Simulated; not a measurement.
# CuO2Ca2Br2, PBE: a self-consistent calculation at fixed positions

Program: an electronic-structure code (development build), plane waves with its own PAW datasets. The cell is strained, with displaced atoms. It was generated, and needn't be a real material.

## Input

Lengths are in Å, energies in eV and positions fractional. Keys for the starting density, mixing and convergence are left out.

```yaml
crystal:
  lattice:
    - [-0.01256, 3.809485, 0.071829]
    - [3.893985, -0.01256, -0.005889]
    - [1.953831, 1.738455, -8.412136]
  atoms:
    - { symbol: Cu, position: [0.023589, 0.978275, 0.018217] }
    - { symbol: O, position: [0.451302, 0.053885, 0.99484] }
    - { symbol: O, position: [0.98642, 0.527437, 0.997308] }
    - { symbol: Ca, position: [0.381328, 0.417075, 0.201001] }
    - { symbol: Ca, position: [0.553209, 0.615618, 0.827325] }
    - { symbol: Br, position: [0.118332, 0.176265, 0.684873] }
    - { symbol: Br, position: [0.842813, 0.762705, 0.337791] }
kpoints:
  mp_grid: { grid: [5, 5, 2], shift: [0.0, 0.5, 0.0] }
magnetization:
  spin_polarized: false
scf:
  occupations: { method: fermi_dirac }
  lower_state_search: "off"
hamiltonian:
  pseudopotentials: { kind: paw }
  xc: pbe
basis:
  ecutwfc: 420
```

## Result

- Free energy: -16966.6547 eV per cell, -2423.8078 eV per atom (its zero depends on the PAW datasets)
- Energy extrapolated to zero smearing: -16966.6402 eV per cell
- Valence electrons: 65
- k-points at the start of the run: 26
- Spin: not polarised

Electrons near each atom are the smooth valence density's integral over a sphere (radii in Å: Cu 1.40, O 0.95, Ca 1.40, Br 1.40). The spheres may overlap, only waves up to 11 Å⁻¹ are summed, and the values aren't ionic charges.

| Atom | Electrons |
|---|---|
| Cu 1 | 20.01 |
| O 2 | 5.83 |
| O 3 | 5.71 |
| Ca 4 | 8.50 |
| Ca 5 | 8.58 |
| Br 6 | 6.17 |
| Br 7 | 6.20 |

Long-wave Fourier components of the smooth valence density, as its integral over the cell times exp(-iG·r), in electrons:

| h k l | d, Å | Re | Im |
|---|---|---|---|
| 0 0 1 | 8.441 | 31.0 | -1.93 |
| 0 0 2 | 4.220 | 11.6 | -0.73 |
| 0 1 1 | 3.797 | 10.4 | 2.52 |
| 0 1 0 | 3.792 | 6.82 | 2.87 |
| 1 0 0 | 3.745 | 9.90 | -5.11 |
| 1 0 1 | 3.684 | 7.88 | -6.32 |
| 1 0 -1 | 3.210 | 10.3 | -2.14 |
| 0 1 2 | 3.206 | 10.2 | -2.89 |
| 0 1 -1 | 3.198 | 10.6 | 1.18 |
| 1 0 2 | 3.099 | 10.4 | -6.39 |
| 0 0 3 | 2.813 | 17.0 | -2.51 |
| 1 -1 0 | 2.731 | 19.9 | -4.72 |
| 1 1 1 | 2.714 | 20.0 | -0.17 |
| 1 -1 -1 | 2.621 | 10.1 | -3.88 |

This state isn't known to be the ground state.
